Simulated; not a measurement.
# K2CaC2O6, r2SCAN: a self-consistent calculation at fixed positions

Program: an electronic-structure code (development build), plane waves with its own PAW datasets. The cell matches entry 9016684 of the Crystallography Open Database, at 1.039 times its volume per atom.

## Input

Lengths are in Å, energies in eV and positions fractional. Keys for the starting density, mixing and convergence are left out.

```yaml
crystal:
  lattice:
    - [2.725846, 4.721302, 0.0]
    - [-2.725846, 4.721302, 0.0]
    - [0.0, -3.147531, 6.13014]
  atoms:
    - { symbol: K, position: [0.20927, 0.20927, 0.62781] }
    - { symbol: K, position: [0.79073, 0.79073, 0.37219] }
    - { symbol: Ca, position: [0.0, 0.0, 0.0] }
    - { symbol: C, position: [0.58831, 0.58831, 0.76493] }
    - { symbol: C, position: [0.41169, 0.41169, 0.23507] }
    - { symbol: O, position: [0.72528, 0.312, 0.76256] }
    - { symbol: O, position: [0.72528, 0.72528, 0.76256] }
    - { symbol: O, position: [0.312, 0.72528, 0.76256] }
    - { symbol: O, position: [0.27472, 0.688, 0.23744] }
    - { symbol: O, position: [0.688, 0.27472, 0.23744] }
    - { symbol: O, position: [0.27472, 0.27472, 0.23744] }
kpoints:
  mp_grid: { grid: [4, 4, 3], shift: [0.5, 0.5, 0.5] }
magnetization:
  spin_polarized: false
scf:
  occupations: { method: fermi_dirac, width: 0.1209 }
  lower_state_search: "off"
hamiltonian:
  pseudopotentials: { kind: paw }
  xc: r2scan
basis:
  ecutwfc: 500
```

## Result

- Free energy: -8829.7203 eV per cell, -802.7018 eV per atom (its zero depends on the PAW datasets)
- Energy extrapolated to zero smearing: -8829.7203 eV per cell
- Valence electrons: 72
- k-points at the start of the run: 16
- Spin: not polarised

Electrons near each atom are the smooth valence density's integral over a sphere (radii in Å: K 1.40, Ca 1.40, C 1.06, O 0.95). The spheres may overlap, only waves up to 11 Å⁻¹ are summed, and the values aren't ionic charges.

| Atom | Electrons |
|---|---|
| K 1 | 7.84 |
| K 2 | 7.84 |
| Ca 3 | 8.49 |
| C 4 | 5.77 |
| C 5 | 5.77 |
| O 6 | 5.96 |
| O 7 | 5.96 |
| O 8 | 5.96 |
| O 9 | 5.96 |
| O 10 | 5.96 |
| O 11 | 5.96 |

Long-wave Fourier components of the smooth valence density, as its integral over the cell times exp(-iG·r), in electrons:

| h k l | d, Å | Re | Im |
|---|---|---|---|
| 0 0 1 | 6.130 | 1.12 | 0.00 |
| 1 1 -1 | 4.573 | -1.45 | 0.00 |
| 0 1 0 | 4.573 | -1.45 | 0.00 |
| 1 0 0 | 4.573 | -1.45 | 0.00 |
| 0 1 -1 | 4.200 | 8.70 | 0.00 |
| 1 0 -1 | 4.200 | 8.70 | 0.00 |
| 1 1 0 | 4.200 | 8.70 | 0.00 |
| 1 1 -2 | 3.294 | -1.38 | 0.00 |
| 0 1 1 | 3.294 | -1.38 | 0.00 |
| 1 0 1 | 3.294 | -1.38 | 0.00 |
| 0 0 2 | 3.065 | -26.0 | 0.00 |
| 0 1 -2 | 2.901 | 25.9 | 0.00 |
| 1 0 -2 | 2.901 | 25.9 | 0.00 |
| 1 1 1 | 2.901 | 25.9 | 0.00 |

This state isn't known to be the ground state.
